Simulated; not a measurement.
# PdCoO2, HSE06: a self-consistent calculation at fixed positions

Program: an electronic-structure code (development build), plane waves with its own PAW datasets. The cell is strained, with displaced atoms. It was generated, and needn't be a real material.

## Input

Lengths are in Å, energies in eV and positions fractional. Keys for the starting density, mixing and convergence are left out.

```yaml
crystal:
  lattice:
    - [1.338081, 2.420738, 0.00735]
    - [-1.45716, 2.489488, -0.012561]
    - [0.081406, -1.643045, 5.890266]
  atoms:
    - { symbol: Pd, position: [0.917544, 0.042203, 0.002221], spin: 1.0 }
    - { symbol: Co, position: [0.528265, 0.49256, 0.515967], spin: 3.0 }
    - { symbol: O, position: [0.109132, 0.119678, 0.340705] }
    - { symbol: O, position: [0.897814, 0.900843, 0.634705] }
kpoints:
  mp_grid: { grid: [5, 4, 2], shift: [0, 0, 0] }
magnetization:
  spin_polarized: true
scf:
  occupations: { method: cold, width: 0.0295 }
hamiltonian:
  pseudopotentials: { kind: paw }
  xc: hse06
basis:
  ecutwfc: 420
```

## Result

The hybrid ran on the mesh above. Its free energy and density were then corrected to a 7×7×3 mesh, by adding the change that a PBE run showed between the two meshes.

- Free energy: -13231.8241 eV per cell, -3307.9560 eV per atom (its zero depends on the PAW datasets)
- Valence electrons: 47
- k-points at the start of the run: 22
- Spin: collinear
- Total spin moment of the cell: about 0.0 μB

Electrons near each atom are the smooth valence density's integral over a sphere (radii in Å: Pd 1.40, Co 1.39, O 0.95). The spheres may overlap, only waves up to 11 Å⁻¹ are summed, and the values aren't ionic charges. The spin moments are the program's own, from other spheres that don't overlap.

| Atom | Electrons | Spin moment, μB |
|---|---|---|
| Pd 1 | 17.30 | 0.22 |
| Co 2 | 18.85 | 0.00 |
| O 3 | 5.78 | 0.01 |
| O 4 | 5.94 | 0.01 |

Long-wave Fourier components of the smooth valence density, as its integral over the cell times exp(-iG·r), in electrons:

| h k l | d, Å | Re | Im |
|---|---|---|---|
| 0 0 1 | 5.888 | -6.15 | 0.78 |
| 0 0 2 | 2.944 | 21.2 | -3.12 |
| 0 1 0 | 2.451 | 3.96 | -3.38 |
| 1 1 -1 | 2.430 | 2.87 | 2.00 |
| 0 1 -1 | 2.396 | 20.2 | -0.78 |
| 1 1 0 | 2.362 | 21.2 | 0.75 |
| 1 0 0 | 2.360 | 3.05 | 6.34 |
| 1 0 -1 | 2.289 | 18.3 | 3.61 |
| 0 1 1 | 2.150 | 11.6 | -2.87 |
| 1 1 -2 | 2.146 | 11.5 | 4.56 |
| 1 0 1 | 2.103 | 10.3 | 0.75 |
| 0 1 -2 | 2.042 | -6.95 | -3.08 |
| 1 1 1 | 2.013 | -7.61 | 4.04 |
| 0 0 3 | 1.963 | 3.81 | 3.75 |

This state isn't known to be the ground state. A hybrid can settle in a wrong state on a partly filled d or f shell, so these values are doubtful.
